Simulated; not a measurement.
# K4O6Sb4, r2SCAN: a self-consistent calculation at fixed positions

Program: an electronic-structure code (development build), plane waves with its own PAW datasets. The cell is a known structure type with other elements put in, at an estimated volume. It was generated, and needn't be a real material.

## Input

Lengths are in Å, energies in eV and positions fractional. Keys for the starting density, mixing and convergence are left out.

```yaml
crystal:
  lattice:
    - [-4.114065, 4.114065, 4.114065]
    - [4.114065, -4.114065, 4.114065]
    - [4.114065, 4.114065, -4.114065]
  atoms:
    - { symbol: K, position: [0.0464, 0.0464, 0.0464] }
    - { symbol: K, position: [0.5, 0.0, 0.4536] }
    - { symbol: K, position: [0.4536, 0.5, 0.0] }
    - { symbol: K, position: [0.0, 0.4536, 0.5] }
    - { symbol: O, position: [0.25, 0.5387, 0.2887] }
    - { symbol: O, position: [0.75, 0.9613, 0.2113] }
    - { symbol: O, position: [0.2887, 0.25, 0.5387] }
    - { symbol: O, position: [0.2113, 0.75, 0.9613] }
    - { symbol: O, position: [0.5387, 0.2887, 0.25] }
    - { symbol: O, position: [0.9613, 0.2113, 0.75] }
    - { symbol: Sb, position: [0.5124, 0.5124, 0.5124] }
    - { symbol: Sb, position: [0.5, 0.0, 0.9876] }
    - { symbol: Sb, position: [0.9876, 0.5, 0.0] }
    - { symbol: Sb, position: [0.0, 0.9876, 0.5] }
kpoints:
  mp_grid: { grid: [3, 3, 3], shift: [0.5, 0.5, 0.5] }
magnetization:
  spin_polarized: false
scf:
  occupations: { method: fermi_dirac, width: 0.0636 }
  lower_state_search: "off"
hamiltonian:
  pseudopotentials: { kind: paw }
  xc: r2scan
basis:
  ecutwfc: 500
```

## Result

- Free energy: -35578.6373 eV per cell, -2541.3312 eV per atom (its zero depends on the PAW datasets)
- Energy extrapolated to zero smearing: -35578.6078 eV per cell
- Valence electrons: 132
- k-points at the start of the run: 4
- Spin: not polarised

Electrons near each atom are the smooth valence density's integral over a sphere (radii in Å: K 1.40, O 0.95, Sb 1.40). The spheres may overlap, only waves up to 11 Å⁻¹ are summed, and the values aren't ionic charges.

| Atom | Electrons |
|---|---|
| K 1 | 7.90 |
| K 2 | 7.90 |
| K 3 | 7.90 |
| K 4 | 7.90 |
| O 5 | 5.66 |
| O 6 | 5.66 |
| O 7 | 5.66 |
| O 8 | 5.66 |
| O 9 | 5.66 |
| O 10 | 5.66 |
| Sb 11 | 13.07 |
| Sb 12 | 13.07 |
| Sb 13 | 13.07 |
| Sb 14 | 13.07 |

Long-wave Fourier components of the smooth valence density, as its integral over the cell times exp(-iG·r), in electrons:

| h k l | d, Å | Re | Im |
|---|---|---|---|
| 0 0 1 | 5.818 | 0.00 | -10.4 |
| 0 1 0 | 5.818 | 0.00 | -10.4 |
| 0 1 -1 | 5.818 | 0.00 | 10.4 |
| 1 0 0 | 5.818 | 0.00 | -10.4 |
| 1 0 -1 | 5.818 | 0.00 | -10.4 |
| 1 -1 0 | 5.818 | 0.00 | 10.4 |
| 1 1 -1 | 4.114 | -28.1 | 0.00 |
| 1 -1 1 | 4.114 | -28.1 | 0.00 |
| 1 -1 -1 | 4.114 | -28.1 | 0.00 |
| 0 2 -1 | 3.359 | -3.47 | 6.97 |
| 1 1 0 | 3.359 | 3.47 | 6.97 |
| 1 1 -2 | 3.359 | -3.47 | -6.97 |
| 2 0 -1 | 3.359 | 3.47 | -6.97 |
| 2 -1 0 | 3.359 | -3.47 | 6.97 |

This state isn't known to be the ground state.
